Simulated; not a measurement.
# Er2P4Cu2, PBE: a self-consistent calculation at fixed positions

Program: an electronic-structure code (development build), plane waves with its own PAW datasets. The cell is a known structure type with other elements put in, then strained and with its atoms displaced. It was generated, and needn't be a real material.

## Input

Lengths are in Å, energies in eV and positions fractional. Keys for the starting density, mixing and convergence are left out.

```yaml
crystal:
  lattice:
    - [3.595123, 0.019724, 0.050123]
    - [0.019724, 3.731065, 0.010563]
    - [0.127116, 0.026788, 9.467126]
  atoms:
    - { symbol: Er, position: [0.259572, 0.182747, 0.262491] }
    - { symbol: Er, position: [0.687233, 0.749301, 0.730112] }
    - { symbol: P, position: [0.614667, 0.309802, 0.965129] }
    - { symbol: P, position: [0.310818, 0.744664, 0.992604] }
    - { symbol: P, position: [0.761678, 0.762025, 0.314845] }
    - { symbol: P, position: [0.237676, 0.284806, 0.681962] }
    - { symbol: Cu, position: [0.755919, 0.267004, 0.489854] }
    - { symbol: Cu, position: [0.247001, 0.748154, 0.501853] }
kpoints:
  mp_grid: { grid: [5, 5, 2], shift: [0.0, 0.0, 0.5] }
magnetization:
  spin_polarized: false
scf:
  occupations: { method: fermi_dirac }
  lower_state_search: "off"
hamiltonian:
  pseudopotentials: { kind: paw }
  xc: pbe
basis:
  ecutwfc: 420
```

## Result

- Free energy: -40448.3422 eV per cell, -5056.0428 eV per atom (its zero depends on the PAW datasets)
- Energy extrapolated to zero smearing: -40447.8648 eV per cell
- Valence electrons: 102
- k-points at the start of the run: 25
- Spin: not polarised

Electrons near each atom are the smooth valence density's integral over a sphere (radii in Å: Er 1.40, P 1.39, Cu 1.40). The spheres may overlap, only waves up to 11 Å⁻¹ are summed, and the values aren't ionic charges.

| Atom | Electrons |
|---|---|
| Er 1 | 20.36 |
| Er 2 | 20.38 |
| P 3 | 4.85 |
| P 4 | 4.85 |
| P 5 | 4.93 |
| P 6 | 4.86 |
| Cu 7 | 18.88 |
| Cu 8 | 18.91 |

Long-wave Fourier components of the smooth valence density, as its integral over the cell times exp(-iG·r), in electrons:

| h k l | d, Å | Re | Im |
|---|---|---|---|
| 0 0 1 | 9.464 | -35.8 | 0.11 |
| 0 0 2 | 4.732 | -0.24 | 1.74 |
| 0 1 0 | 3.731 | 3.39 | 1.83 |
| 1 0 0 | 3.594 | -8.69 | -1.84 |
| 0 1 1 | 3.477 | -26.2 | -8.09 |
| 0 1 -1 | 3.465 | 27.2 | 6.67 |
| 1 0 1 | 3.391 | -27.4 | -6.59 |
| 1 0 -1 | 3.330 | 22.1 | 4.36 |
| 0 0 3 | 3.155 | -13.0 | -0.11 |
| 0 1 2 | 2.938 | -2.17 | 0.27 |
| 0 1 -2 | 2.922 | -13.8 | -1.50 |
| 1 0 2 | 2.901 | 5.69 | 1.33 |
| 1 0 -2 | 2.825 | 4.41 | -0.13 |
| 1 1 0 | 2.602 | 2.59 | -10.8 |

This state isn't known to be the ground state.
